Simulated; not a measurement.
# Ce2Si2Os2, r2SCAN: a self-consistent calculation at fixed positions

Program: an electronic-structure code (development build), plane waves with its own PAW datasets. The cell is a known structure type with other elements put in, then strained and with its atoms displaced. It was generated, and needn't be a real material.

## Input

Lengths are in Å, energies in eV and positions fractional. Keys for the starting density, mixing and convergence are left out.

```yaml
crystal:
  lattice:
    - [4.239843, 0.036991, 0.017873]
    - [0.036991, 4.119227, -0.003354]
    - [0.029838, -0.005599, 7.051962]
  atoms:
    - { symbol: Ce, position: [0.238576, 0.260806, 0.675913] }
    - { symbol: Ce, position: [0.756839, 0.743418, 0.312216] }
    - { symbol: Si, position: [0.250729, 0.253635, 0.181061] }
    - { symbol: Si, position: [0.742375, 0.760108, 0.826202] }
    - { symbol: Os, position: [0.739531, 0.253927, 0.002746] }
    - { symbol: Os, position: [0.25952, 0.763632, 0.007569] }
kpoints:
  mp_grid: { grid: [4, 5, 3], shift: [0.0, 0.0, 0.5] }
magnetization:
  spin_polarized: false
scf:
  occupations: { method: fermi_dirac }
  lower_state_search: standard
hamiltonian:
  pseudopotentials: { kind: paw }
  xc: r2scan
basis:
  ecutwfc: 500
```

## Result

- Free energy: -37256.7018 eV per cell, -6209.4503 eV per atom (its zero depends on the PAW datasets)
- Energy extrapolated to zero smearing: -37256.5390 eV per cell
- Valence electrons: 64
- k-points at the start of the run: 31
- Spin: not polarised

Electrons near each atom are the smooth valence density's integral over a sphere (radii in Å: Ce 1.40, Si 1.40, Os 1.40). The spheres may overlap, only waves up to 11 Å⁻¹ are summed, and the values aren't ionic charges.

| Atom | Electrons |
|---|---|
| Ce 1 | 9.32 |
| Ce 2 | 9.39 |
| Si 3 | 3.97 |
| Si 4 | 3.90 |
| Os 5 | 15.18 |
| Os 6 | 15.18 |

Long-wave Fourier components of the smooth valence density, as its integral over the cell times exp(-iG·r), in electrons:

| h k l | d, Å | Re | Im |
|---|---|---|---|
| 0 0 1 | 7.052 | 23.5 | -1.31 |
| 1 0 0 | 4.239 | -0.80 | 0.02 |
| 0 1 0 | 4.119 | 0.05 | -0.02 |
| 1 0 1 | 3.647 | 5.85 | 0.61 |
| 1 0 -1 | 3.620 | -9.21 | 0.35 |
| 0 1 -1 | 3.559 | -7.07 | 0.45 |
| 0 1 1 | 3.554 | 8.97 | 0.38 |
| 0 0 2 | 3.526 | 11.2 | -1.86 |
| 1 1 0 | 2.981 | 6.99 | -0.92 |
| 1 -1 0 | 2.928 | -7.17 | -0.66 |
| 1 1 1 | 2.750 | 19.0 | -1.25 |
| 1 1 -1 | 2.741 | 18.9 | -0.46 |
| 1 0 2 | 2.722 | -8.54 | -0.40 |
| 1 -1 1 | 2.711 | -19.5 | -0.65 |

This state isn't known to be the ground state.
